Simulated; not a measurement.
# Ru2K2O7, r2SCAN: a self-consistent calculation at fixed positions

Program: an electronic-structure code (development build), plane waves with its own PAW datasets. The cell is a crystal's, with a point defect. It was generated, and needn't be a real material.

## Input

Lengths are in Å, energies in eV and positions fractional. Keys for the starting density, mixing and convergence are left out.

```yaml
crystal:
  lattice:
    - [0.064481, 5.762947, -0.041876]
    - [5.60546, 0.064481, -0.07927]
    - [2.92677, 2.962208, -6.538122]
  atoms:
    - { symbol: Ru, position: [0.009166, 0.986084, 0.995475] }
    - { symbol: Ru, position: [0.744884, 0.244551, 0.496221] }
    - { symbol: K, position: [0.505244, 0.512144, 0.982451] }
    - { symbol: K, position: [0.25752, 0.768741, 0.497241] }
    - { symbol: O, position: [0.211587, 0.322954, 0.850224] }
    - { symbol: O, position: [0.061992, 0.222638, 0.346103] }
    - { symbol: O, position: [0.586004, 0.454952, 0.340683] }
    - { symbol: O, position: [0.551467, 0.942037, 0.63216] }
    - { symbol: O, position: [0.678512, 0.046892, 0.13293] }
    - { symbol: O, position: [0.793367, 0.435808, 0.630669] }
    - { symbol: O, position: [0.160569, 0.808808, 0.161526] }
kpoints:
  mp_grid: { grid: [4, 4, 3], shift: [0.0, 0.5, 0.0] }
magnetization:
  spin_polarized: false
scf:
  occupations: { method: fermi_dirac }
  lower_state_search: "off"
hamiltonian:
  pseudopotentials: { kind: paw }
  xc: r2scan
basis:
  ecutwfc: 500
```

## Result

- Free energy: -18838.1722 eV per cell, -1712.5611 eV per atom (its zero depends on the PAW datasets)
- Energy extrapolated to zero smearing: -18837.9938 eV per cell
- Valence electrons: 92
- k-points at the start of the run: 24
- Spin: not polarised

Electrons near each atom are the smooth valence density's integral over a sphere (radii in Å: Ru 1.40, K 1.40, O 0.95). The spheres may overlap, only waves up to 11 Å⁻¹ are summed, and the values aren't ionic charges.

| Atom | Electrons |
|---|---|
| Ru 1 | 15.46 |
| Ru 2 | 16.34 |
| K 3 | 7.83 |
| K 4 | 7.83 |
| O 5 | 5.51 |
| O 6 | 5.60 |
| O 7 | 5.54 |
| O 8 | 5.68 |
| O 9 | 5.50 |
| O 10 | 5.54 |
| O 11 | 5.56 |

Long-wave Fourier components of the smooth valence density, as its integral over the cell times exp(-iG·r), in electrons:

| h k l | d, Å | Re | Im |
|---|---|---|---|
| 0 0 1 | 6.475 | -3.80 | -4.85 |
| 1 0 1 | 5.292 | 9.36 | -16.9 |
| 1 0 0 | 5.236 | 3.61 | 8.00 |
| 0 1 1 | 5.196 | 11.4 | 5.91 |
| 0 1 0 | 5.090 | 7.57 | -12.7 |
| 1 1 1 | 4.062 | 2.72 | -2.02 |
| 1 -1 0 | 3.973 | -3.53 | 1.01 |
| 1 1 2 | 3.489 | 35.5 | 2.78 |
| 1 0 2 | 3.478 | 14.0 | 10.1 |
| 0 1 2 | 3.467 | 19.2 | -13.9 |
| 1 0 -1 | 3.431 | 8.13 | -8.93 |
| 1 -1 -1 | 3.401 | 33.7 | 2.12 |
| 1 1 0 | 3.395 | 30.4 | -4.70 |
| 0 1 -1 | 3.374 | 7.37 | 12.0 |

This state isn't known to be the ground state.
